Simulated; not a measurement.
# Zr4F12, r2SCAN: a self-consistent calculation at fixed positions

Program: an electronic-structure code (development build), plane waves with its own PAW datasets. The cell is a known structure type with other elements put in, then strained and with its atoms displaced. It was generated, and needn't be a real material.

## Input

Lengths are in Å, energies in eV and positions fractional. Keys for the starting density, mixing and convergence are left out.

```yaml
crystal:
  lattice:
    - [5.935295, 0.052622, 0.114938]
    - [0.056492, 6.246545, 0.042325]
    - [0.078593, 0.026959, 4.05354]
  atoms:
    - { symbol: Zr, position: [0.358075, 0.235815, 0.057766] }
    - { symbol: Zr, position: [0.129731, 0.725732, 0.554398] }
    - { symbol: Zr, position: [0.849608, 0.238816, 0.459543] }
    - { symbol: Zr, position: [0.636877, 0.742035, 0.932198] }
    - { symbol: F, position: [0.52049, 0.257746, 0.60295] }
    - { symbol: F, position: [0.976156, 0.753412, 0.088537] }
    - { symbol: F, position: [0.00635, 0.2377, 0.90719] }
    - { symbol: F, position: [0.469832, 0.740172, 0.394197] }
    - { symbol: F, position: [0.17399, 0.06528, 0.41263] }
    - { symbol: F, position: [0.333853, 0.95153, 0.836502] }
    - { symbol: F, position: [0.676122, 0.434033, 0.112053] }
    - { symbol: F, position: [0.834543, 0.560701, 0.638966] }
    - { symbol: F, position: [0.838037, 0.942144, 0.620969] }
    - { symbol: F, position: [0.658216, 0.087014, 0.131441] }
    - { symbol: F, position: [0.35174, 0.564817, 0.863701] }
    - { symbol: F, position: [0.163493, 0.420876, 0.39334] }
kpoints:
  mp_grid: { grid: [3, 3, 5], shift: [0.0, 0.0, 0.5] }
magnetization:
  spin_polarized: false
scf:
  occupations: { method: fermi_dirac, width: 0.0178 }
  lower_state_search: "off"
hamiltonian:
  pseudopotentials: { kind: paw }
  xc: r2scan
basis:
  ecutwfc: 500
```

## Result

- Free energy: -26513.0077 eV per cell, -1657.0630 eV per atom (its zero depends on the PAW datasets)
- Energy extrapolated to zero smearing: -26513.0006 eV per cell
- Valence electrons: 132
- k-points at the start of the run: 23
- Spin: not polarised

Electrons near each atom are the smooth valence density's integral over a sphere (radii in Å: Zr 1.40, F 0.96). The spheres may overlap, only waves up to 11 Å⁻¹ are summed, and the values aren't ionic charges.

| Atom | Electrons |
|---|---|
| Zr 1 | 10.63 |
| Zr 2 | 10.55 |
| Zr 3 | 10.72 |
| Zr 4 | 10.61 |
| F 5 | 6.88 |
| F 6 | 6.83 |
| F 7 | 6.84 |
| F 8 | 6.85 |
| F 9 | 6.88 |
| F 10 | 6.88 |
| F 11 | 6.88 |
| F 12 | 6.92 |
| F 13 | 6.92 |
| F 14 | 6.90 |
| F 15 | 6.89 |
| F 16 | 6.90 |

Long-wave Fourier components of the smooth valence density, as its integral over the cell times exp(-iG·r), in electrons:

| h k l | d, Å | Re | Im |
|---|---|---|---|
| 0 1 0 | 6.245 | -0.36 | -2.53 |
| 1 0 0 | 5.931 | -0.56 | 1.12 |
| 1 1 0 | 4.339 | 1.27 | -0.46 |
| 1 -1 0 | 4.264 | -0.06 | -1.80 |
| 0 0 1 | 4.051 | -2.26 | 4.44 |
| 0 1 1 | 3.419 | -9.22 | -0.14 |
| 1 0 1 | 3.407 | -13.5 | 3.47 |
| 0 1 -1 | 3.379 | 7.90 | 0.28 |
| 1 0 -1 | 3.287 | -13.6 | 2.55 |
| 0 2 0 | 3.123 | -17.0 | -6.61 |
| 1 1 1 | 3.018 | -6.34 | -1.08 |
| 2 0 0 | 2.966 | -3.83 | 2.35 |
| 1 -1 1 | 2.965 | 9.46 | -1.04 |
| 1 -1 -1 | 2.909 | 7.92 | -3.35 |

This state isn't known to be the ground state.
